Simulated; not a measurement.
# S7SeLu4Cu4, PBE: a self-consistent calculation at fixed positions

Program: an electronic-structure code (development build), plane waves with its own PAW datasets. The cell is a crystal's, with a point defect. It was generated, and needn't be a real material.

## Input

Lengths are in Å, energies in eV and positions fractional. Keys for the starting density, mixing and convergence are left out.

```yaml
crystal:
  lattice:
    - [13.147616, -0.386986, -0.144715]
    - [-0.115072, 3.953106, 0.024959]
    - [-0.068687, 0.03984, 6.344569]
  atoms:
    - { symbol: S, position: [0.462359, 0.257698, 0.759547] }
    - { symbol: Se, position: [0.04452, 0.765199, 0.261679] }
    - { symbol: S, position: [0.964567, 0.270373, 0.731511] }
    - { symbol: S, position: [0.539018, 0.738724, 0.249151] }
    - { symbol: S, position: [0.295868, 0.278494, 0.220431] }
    - { symbol: S, position: [0.213465, 0.775647, 0.730407] }
    - { symbol: S, position: [0.796325, 0.245888, 0.269308] }
    - { symbol: S, position: [0.703703, 0.759755, 0.763031] }
    - { symbol: Lu, position: [0.132856, 0.253477, 0.484489] }
    - { symbol: Lu, position: [0.374088, 0.737423, 0.992268] }
    - { symbol: Lu, position: [0.633327, 0.236085, 0.997166] }
    - { symbol: Lu, position: [0.865876, 0.75878, 0.506967] }
    - { symbol: Cu, position: [0.450242, 0.262093, 0.396622] }
    - { symbol: Cu, position: [0.046079, 0.774047, 0.898595] }
    - { symbol: Cu, position: [0.936278, 0.237188, 0.102359] }
    - { symbol: Cu, position: [0.561158, 0.73641, 0.607326] }
kpoints:
  mp_grid: { grid: [2, 5, 3], shift: [0.5, 0.5, 0.0] }
magnetization:
  spin_polarized: false
scf:
  occupations: { method: fermi_dirac }
  lower_state_search: "off"
hamiltonian:
  pseudopotentials: { kind: paw }
  xc: pbe
basis:
  ecutwfc: 420
```

## Result

- Free energy: -97234.0256 eV per cell, -6077.1266 eV per atom (its zero depends on the PAW datasets)
- Energy extrapolated to zero smearing: -97234.0255 eV per cell
- Valence electrons: 234
- k-points at the start of the run: 15
- Spin: not polarised

Electrons near each atom are the smooth valence density's integral over a sphere (radii in Å: S 1.32, Se 1.40, Lu 1.40, Cu 1.40). The spheres may overlap, only waves up to 11 Å⁻¹ are summed, and the values aren't ionic charges.

| Atom | Electrons |
|---|---|
| S 1 | 5.50 |
| Se 2 | 15.34 |
| S 3 | 5.48 |
| S 4 | 5.50 |
| S 5 | 5.47 |
| S 6 | 5.40 |
| S 7 | 5.55 |
| S 8 | 5.59 |
| Lu 9 | 22.90 |
| Lu 10 | 22.89 |
| Lu 11 | 22.82 |
| Lu 12 | 22.84 |
| Cu 13 | 18.63 |
| Cu 14 | 18.54 |
| Cu 15 | 18.65 |
| Cu 16 | 18.80 |

Long-wave Fourier components of the smooth valence density, as its integral over the cell times exp(-iG·r), in electrons:

| h k l | d, Å | Re | Im |
|---|---|---|---|
| 1 0 0 | 13.129 | 8.27 | 0.97 |
| 2 0 0 | 6.564 | 55.5 | -3.95 |
| 0 0 1 | 6.343 | -0.63 | -8.89 |
| 1 0 -1 | 5.760 | -5.04 | 11.6 |
| 1 0 1 | 5.664 | -14.3 | -10.0 |
| 2 0 -1 | 4.611 | -17.2 | 11.3 |
| 2 0 1 | 4.514 | 19.6 | -2.87 |
| 3 0 0 | 4.376 | 4.64 | -4.53 |
| 0 1 0 | 3.948 | 2.51 | 8.69 |
| 1 -1 0 | 3.843 | 6.00 | -5.16 |
| 1 1 0 | 3.721 | 9.30 | 11.2 |
| 3 0 -1 | 3.639 | 93.4 | -1.29 |
| 3 0 1 | 3.567 | 74.9 | 0.73 |
| 2 -1 0 | 3.474 | 17.5 | -12.1 |

This state isn't known to be the ground state.
